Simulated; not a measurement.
# SeYb, a composed functional: a self-consistent calculation at fixed positions

Program: an electronic-structure code (development build), plane waves with its own PAW datasets. The cell is a known structure type with other elements put in, at an estimated volume. It was generated, and needn't be a real material.

## Input

Lengths are in Å, energies in eV and positions fractional. Keys for the starting density, mixing and convergence are left out.

```yaml
crystal:
  lattice:
    - [0.0, 2.793972, 2.793972]
    - [2.793972, 0.0, 2.793972]
    - [2.793972, 2.793972, 0.0]
  atoms:
    - { symbol: Se, position: [0.0, 0.0, 0.0] }
    - { symbol: Yb, position: [0.5, 0.5, 0.5], spin: 1.0 }
kpoints:
  mp_grid: { grid: [3, 3, 3], shift: [0, 0, 0] }
magnetization:
  spin_polarized: true
scf:
  occupations: { method: methfessel_paxton, width: 0.0207 }
hamiltonian:
  pseudopotentials: { kind: paw }
  xc: { preset: r2scan0, exx: 0.177 }
basis:
  ecutwfc: 500
```

## Result

The hybrid ran on the mesh above. Its free energy and density were then corrected to a 6×6×6 mesh, by adding the change that an r2SCAN run showed between the two meshes.

- Free energy: -19283.9379 eV per cell, -9641.9690 eV per atom (its zero depends on the PAW datasets)
- Valence electrons: 40
- k-points at the start of the run: 4
- Spin: collinear, with every site's spin moment under 0.01 μB

Electrons near each atom are the smooth valence density's integral over a sphere (radii in Å: Se 1.40, Yb 1.40). The spheres may overlap, only waves up to 11 Å⁻¹ are summed, and the values aren't ionic charges.

| Atom | Electrons |
|---|---|
| Se 1 | 15.35 |
| Yb 2 | 22.25 |

Long-wave Fourier components of the smooth valence density, as its integral over the cell times exp(-iG·r), in electrons:

| h k l | d, Å | Re | Im |
|---|---|---|---|
| 0 1 0 | 3.226 | -5.76 | 0.00 |
| 1 0 0 | 3.226 | -5.76 | 0.00 |
| 0 0 1 | 3.226 | -5.76 | 0.00 |
| 1 1 1 | 3.226 | -5.76 | 0.00 |
| 0 1 1 | 2.794 | 26.4 | 0.00 |
| 1 0 1 | 2.794 | 26.4 | 0.00 |
| 1 1 0 | 2.794 | 26.4 | 0.00 |
| 0 1 -1 | 1.976 | 19.5 | 0.00 |
| 1 0 -1 | 1.976 | 19.5 | 0.00 |
| 1 1 2 | 1.976 | 19.5 | 0.00 |
| 1 2 1 | 1.976 | 19.5 | 0.00 |
| 1 -1 0 | 1.976 | 19.5 | 0.00 |
| 2 1 1 | 1.976 | 19.5 | 0.00 |
| 0 2 1 | 1.685 | -3.33 | 0.00 |

This state isn't known to be the ground state.
